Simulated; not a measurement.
# S2Zn3Cr, a composed functional: a self-consistent calculation at fixed positions

Program: an electronic-structure code (development build), plane waves with its own PAW datasets. The cell is a crystal's, with a point defect. It was generated, and needn't be a real material.

## Input

Lengths are in Å, energies in eV and positions fractional. Keys for the starting density, mixing and convergence are left out.

```yaml
crystal:
  lattice:
    - [5.393134, -0.051743, 0.111007]
    - [-2.741378, 4.712913, -0.153274]
    - [0.091072, -0.092621, 4.45304]
  atoms:
    - { symbol: S, position: [0.674256, 0.326688, 0.317222] }
    - { symbol: Zn, position: [0.360375, 0.665715, 0.692122] }
    - { symbol: Zn, position: [0.511893, 0.013271, 0.983321] }
    - { symbol: S, position: [0.998376, 0.495729, 0.001456] }
    - { symbol: Zn, position: [0.487063, 0.485191, 0.022689] }
    - { symbol: Cr, position: [0.999387, 0.004706, 0.497129], spin: 3.0 }
kpoints:
  mp_grid: { grid: [2, 2, 2], shift: [0, 0, 0] }
magnetization:
  spin_polarized: true
scf:
  occupations: { method: fermi_dirac, width: 0.0128 }
hamiltonian:
  pseudopotentials: { kind: paw }
  xc:
    exchange: pbe
    correlation: pbe
    exx: { coeff: 0.385, omega: 0.322 }
total_charge: 1
basis:
  ecutwfc: 420
```

## Result

The hybrid ran on the mesh above. Its free energy and density were then corrected to a 4×4×4 mesh, by adding the change that a PBE run showed between the two meshes.

- Free energy: -15142.4835 eV per cell, -2523.7473 eV per atom (its zero depends on the PAW datasets)
- Valence electrons: 61
- k-points at the start of the run: 8
- Spin: collinear
- Total spin moment of the cell: about 4.7 μB

Electrons near each atom are the smooth valence density's integral over a sphere (radii in Å: S 1.32, Zn 1.40, Cr 1.40). The spheres may overlap, only waves up to 11 Å⁻¹ are summed, and the values aren't ionic charges. The spin moments are the program's own, from other spheres that don't overlap.

| Atom | Electrons | Spin moment, μB |
|---|---|---|
| S 1 | 5.67 | 0.03 |
| Zn 2 | 11.75 | 0.00 |
| Zn 3 | 11.76 | 0.00 |
| S 4 | 5.57 | 0.04 |
| Zn 5 | 11.49 | 0.00 |
| Cr 6 | 12.65 | 4.46 |

Long-wave Fourier components of the smooth valence density, as its integral over the cell times exp(-iG·r), in electrons:

| h k l | d, Å | Re | Im |
|---|---|---|---|
| 1 -1 0 | 4.708 | 1.46 | 6.34 |
| 0 1 0 | 4.683 | 0.33 | 2.77 |
| 1 0 0 | 4.636 | -12.8 | -4.01 |
| 0 0 1 | 4.447 | 7.29 | 5.15 |
| 1 -1 1 | 3.327 | -21.4 | -5.89 |
| 0 1 -1 | 3.293 | -1.25 | -1.93 |
| 1 0 1 | 3.233 | -13.3 | -2.72 |
| 1 0 -1 | 3.186 | -30.0 | 5.14 |
| 0 1 1 | 3.161 | -19.8 | -3.73 |
| 1 -1 -1 | 3.146 | -1.20 | 1.27 |
| 1 -2 0 | 2.723 | 5.03 | -1.10 |
| 2 -1 0 | 2.695 | 16.2 | -3.74 |
| 1 1 0 | 2.681 | 16.5 | 0.95 |
| 1 -2 1 | 2.383 | -22.8 | 5.47 |

This state isn't known to be the ground state.
